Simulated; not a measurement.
# Ge3Cd, PBE: a self-consistent calculation at fixed positions

Program: an electronic-structure code (development build), plane waves with its own PAW datasets. The cell is a known structure type with other elements put in, at an estimated volume. It was generated, and needn't be a real material.

## Input

Lengths are in Å, energies in eV and positions fractional. Keys for the starting density, mixing and convergence are left out.

```yaml
crystal:
  lattice:
    - [4.035969, 0.0, 0.0]
    - [0.0, 4.035969, 0.0]
    - [0.0, 0.0, 4.057567]
  atoms:
    - { symbol: Ge, position: [0.0, 0.5, 0.5] }
    - { symbol: Ge, position: [0.5, 0.0, 0.5] }
    - { symbol: Cd, position: [0.0, 0.0, 0.0] }
    - { symbol: Ge, position: [0.5, 0.5, 0.0] }
kpoints:
  mp_grid: { grid: [5, 5, 5], shift: [0.0, 0.0, 0.5] }
magnetization:
  spin_polarized: false
scf:
  occupations: { method: fermi_dirac }
  lower_state_search: "off"
hamiltonian:
  pseudopotentials: { kind: paw }
  xc: pbe
basis:
  ecutwfc: 420
```

## Result

- Free energy: -21137.4216 eV per cell, -5284.3554 eV per atom (its zero depends on the PAW datasets)
- Energy extrapolated to zero smearing: -21137.4056 eV per cell
- Valence electrons: 62
- k-points at the start of the run: 18
- Spin: not polarised

Electrons near each atom are the smooth valence density's integral over a sphere (radii in Å: Ge 1.40, Cd 1.40). The spheres may overlap, only waves up to 11 Å⁻¹ are summed, and the values aren't ionic charges.

| Atom | Electrons |
|---|---|
| Ge 1 | 12.82 |
| Ge 2 | 12.82 |
| Cd 3 | 18.81 |
| Ge 4 | 12.85 |

Long-wave Fourier components of the smooth valence density, as its integral over the cell times exp(-iG·r), in electrons:

| h k l | d, Å | Re | Im |
|---|---|---|---|
| 0 0 1 | 4.058 | 4.66 | 0.00 |
| 0 1 0 | 4.036 | 4.64 | 0.00 |
| 1 0 0 | 4.036 | 4.64 | 0.00 |
| 0 1 1 | 2.861 | 3.62 | 0.00 |
| 0 1 -1 | 2.861 | 3.62 | 0.00 |
| 1 0 1 | 2.861 | 3.62 | 0.00 |
| 1 0 -1 | 2.861 | 3.62 | 0.00 |
| 1 1 0 | 2.854 | 3.61 | 0.00 |
| 1 -1 0 | 2.854 | 3.61 | 0.00 |
| 1 1 1 | 2.334 | 35.5 | 0.00 |
| 1 1 -1 | 2.334 | 35.5 | 0.00 |
| 1 -1 1 | 2.334 | 35.5 | 0.00 |
| 1 -1 -1 | 2.334 | 35.5 | 0.00 |
| 0 0 2 | 2.029 | 31.4 | 0.00 |

This state isn't known to be the ground state.
